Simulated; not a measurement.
# O12Ba4Y2Ru2, PBE: a self-consistent calculation at fixed positions

Program: an electronic-structure code (development build), plane waves with its own PAW datasets. The cell is a slab in vacuum. It was generated, and needn't be a real material.

## Input

Lengths are in Å, energies in eV and positions fractional. Keys for the starting density, mixing and convergence are left out.

```yaml
crystal:
  lattice:
    - [5.922828, 0.0, 0.0]
    - [2.901754, -5.171277, 0.0]
    - [0.0, 0.0, 20.976643]
  atoms:
    - { symbol: O, position: [0.136205, 0.121761, 0.090019] }
    - { symbol: O, position: [0.813475, 0.814054, 0.313338] }
    - { symbol: O, position: [0.601872, 0.160769, 0.089226] }
    - { symbol: O, position: [0.273339, 0.825704, 0.320358] }
    - { symbol: O, position: [0.441632, 0.462041, 0.199064] }
    - { symbol: O, position: [0.112795, 0.14115, 0.431081] }
    - { symbol: O, position: [0.982739, 0.46749, 0.200811] }
    - { symbol: O, position: [0.677036, 0.114651, 0.432206] }
    - { symbol: O, position: [0.438834, 0.966558, 0.19707] }
    - { symbol: O, position: [0.112867, 0.672645, 0.430729] }
    - { symbol: O, position: [0.156981, 0.62088, 0.092778] }
    - { symbol: O, position: [0.793945, 0.306167, 0.322154] }
    - { symbol: Ba, position: [0.618247, 0.639609, 0.093913] }
    - { symbol: Ba, position: [0.275216, 0.30923, 0.318251] }
    - { symbol: Ba, position: [0.942736, 0.969967, 0.20801] }
    - { symbol: Ba, position: [0.63961, 0.659821, 0.436893] }
    - { symbol: "Y", position: [0.945384, 0.970215, 0.031655] }
    - { symbol: "Y", position: [0.607633, 0.674613, 0.259752] }
    - { symbol: Ru, position: [0.279878, 0.307985, 0.144522] }
    - { symbol: Ru, position: [0.990496, 0.988084, 0.379659] }
kpoints:
  mp_grid: { grid: [4, 4, 1], shift: [0.5, 0.5, 0.0] }
magnetization:
  spin_polarized: false
scf:
  occupations: { method: fermi_dirac }
  lower_state_search: "off"
hamiltonian:
  pseudopotentials: { kind: paw }
  xc: pbe
basis:
  ecutwfc: 420
```

## Result

- Free energy: -50073.6117 eV per cell, -2503.6806 eV per atom (its zero depends on the PAW datasets)
- Energy extrapolated to zero smearing: -50073.3233 eV per cell
- Valence electrons: 166
- k-points at the start of the run: 8
- Spin: not polarised

Electrons near each atom are the smooth valence density's integral over a sphere (radii in Å: O 0.95, Ba 1.40, Y 1.40, Ru 1.40). The spheres may overlap, only waves up to 11 Å⁻¹ are summed, and the values aren't ionic charges.

| Atom | Electrons |
|---|---|
| O 1 | 5.63 |
| O 2 | 5.65 |
| O 3 | 5.64 |
| O 4 | 5.71 |
| O 5 | 5.64 |
| O 6 | 5.64 |
| O 7 | 5.66 |
| O 8 | 5.52 |
| O 9 | 5.71 |
| O 10 | 5.52 |
| O 11 | 5.65 |
| O 12 | 5.61 |
| Ba 13 | 7.37 |
| Ba 14 | 7.35 |
| Ba 15 | 7.38 |
| Ba 16 | 7.30 |
| Y 17 | 9.06 |
| Y 18 | 9.43 |
| Ru 19 | 15.61 |
| Ru 20 | 15.88 |

Long-wave Fourier components of the smooth valence density, as its integral over the cell times exp(-iG·r), in electrons:

| h k l | d, Å | Re | Im |
|---|---|---|---|
| 0 0 1 | 20.977 | 2.61 | -114 |
| 0 0 2 | 10.488 | -14.4 | -1.77 |
| 0 0 3 | 6.992 | -2.04 | -39.4 |
| 0 0 4 | 5.244 | -24.7 | 4.22 |
| 0 1 0 | 5.171 | 14.3 | -1.19 |
| 1 0 0 | 5.165 | 14.1 | -5.28 |
| 1 1 0 | 5.114 | 8.01 | 5.52 |
| 0 1 1 | 5.021 | -7.95 | -13.1 |
| 0 1 -1 | 5.021 | -5.43 | -4.17 |
| 1 0 1 | 5.015 | -13.4 | -14.1 |
| 1 0 -1 | 5.015 | -1.82 | -4.77 |
| 1 1 1 | 4.968 | -8.17 | 7.12 |
| 1 1 -1 | 4.968 | -10.6 | 7.71 |
| 0 1 2 | 4.638 | -1.09 | 14.6 |

This state isn't known to be the ground state.
